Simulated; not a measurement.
# CdMgCr2O6, PBE: a self-consistent calculation at fixed positions

Program: an electronic-structure code (development build), plane waves with its own PAW datasets. The cell is a known structure type with other elements put in, then strained and with its atoms displaced. It was generated, and needn't be a real material.

## Input

Lengths are in Å, energies in eV and positions fractional. Keys for the starting density, mixing and convergence are left out.

```yaml
crystal:
  lattice:
    - [2.554344, 4.399427, -0.032735]
    - [-2.456411, 4.342885, -0.041522]
    - [-0.023054, -2.960895, 5.494474]
  atoms:
    - { symbol: Cd, position: [0.988485, 0.989605, 0.983346] }
    - { symbol: Mg, position: [0.488118, 0.506587, 0.489786] }
    - { symbol: Cr, position: [0.239581, 0.248556, 0.722581] }
    - { symbol: Cr, position: [0.772734, 0.776231, 0.277618] }
    - { symbol: O, position: [0.763653, 0.743891, 0.814223] }
    - { symbol: O, position: [0.286, 0.762871, 0.825579] }
    - { symbol: O, position: [0.790105, 0.31144, 0.838227] }
    - { symbol: O, position: [0.259016, 0.207862, 0.176422] }
    - { symbol: O, position: [0.660383, 0.250549, 0.155114] }
    - { symbol: O, position: [0.224113, 0.698624, 0.172344] }
kpoints:
  mp_grid: { grid: [4, 4, 4], shift: [0.0, 0.5, 0.0] }
magnetization:
  spin_polarized: false
scf:
  occupations: { method: fermi_dirac }
  lower_state_search: "off"
hamiltonian:
  pseudopotentials: { kind: paw }
  xc: pbe
basis:
  ecutwfc: 420
```

## Result

- Free energy: -20315.7933 eV per cell, -2031.5793 eV per atom (its zero depends on the PAW datasets)
- Energy extrapolated to zero smearing: -20315.4841 eV per cell
- Valence electrons: 94
- k-points at the start of the run: 32
- Spin: not polarised

Electrons near each atom are the smooth valence density's integral over a sphere (radii in Å: Cd 1.40, Mg 1.40, Cr 1.40, O 0.95). The spheres may overlap, only waves up to 11 Å⁻¹ are summed, and the values aren't ionic charges.

| Atom | Electrons |
|---|---|
| Cd 1 | 21.25 |
| Mg 2 | 9.13 |
| Cr 3 | 12.55 |
| Cr 4 | 12.55 |
| O 5 | 5.64 |
| O 6 | 5.65 |
| O 7 | 5.61 |
| O 8 | 5.57 |
| O 9 | 5.53 |
| O 10 | 5.60 |

Long-wave Fourier components of the smooth valence density, as its integral over the cell times exp(-iG·r), in electrons:

| h k l | d, Å | Re | Im |
|---|---|---|---|
| 0 0 1 | 5.469 | 20.2 | 1.53 |
| 1 1 -1 | 4.241 | 4.91 | 0.74 |
| 1 0 0 | 4.235 | 8.47 | -0.35 |
| 0 1 0 | 4.152 | 7.61 | 1.50 |
| 1 0 -1 | 3.879 | 10.8 | -1.71 |
| 0 1 -1 | 3.830 | 10.3 | 0.48 |
| 1 1 0 | 3.830 | 9.84 | 4.48 |
| 1 1 -2 | 3.017 | 30.1 | -3.58 |
| 1 0 1 | 2.989 | 28.3 | 4.65 |
| 0 1 1 | 2.952 | 28.4 | -0.89 |
| 0 0 2 | 2.735 | -11.1 | 2.98 |
| 1 0 -2 | 2.635 | 16.2 | -2.26 |
| 0 1 -2 | 2.624 | 16.7 | -1.76 |
| 1 1 1 | 2.603 | 20.1 | 1.50 |

This state isn't known to be the ground state.
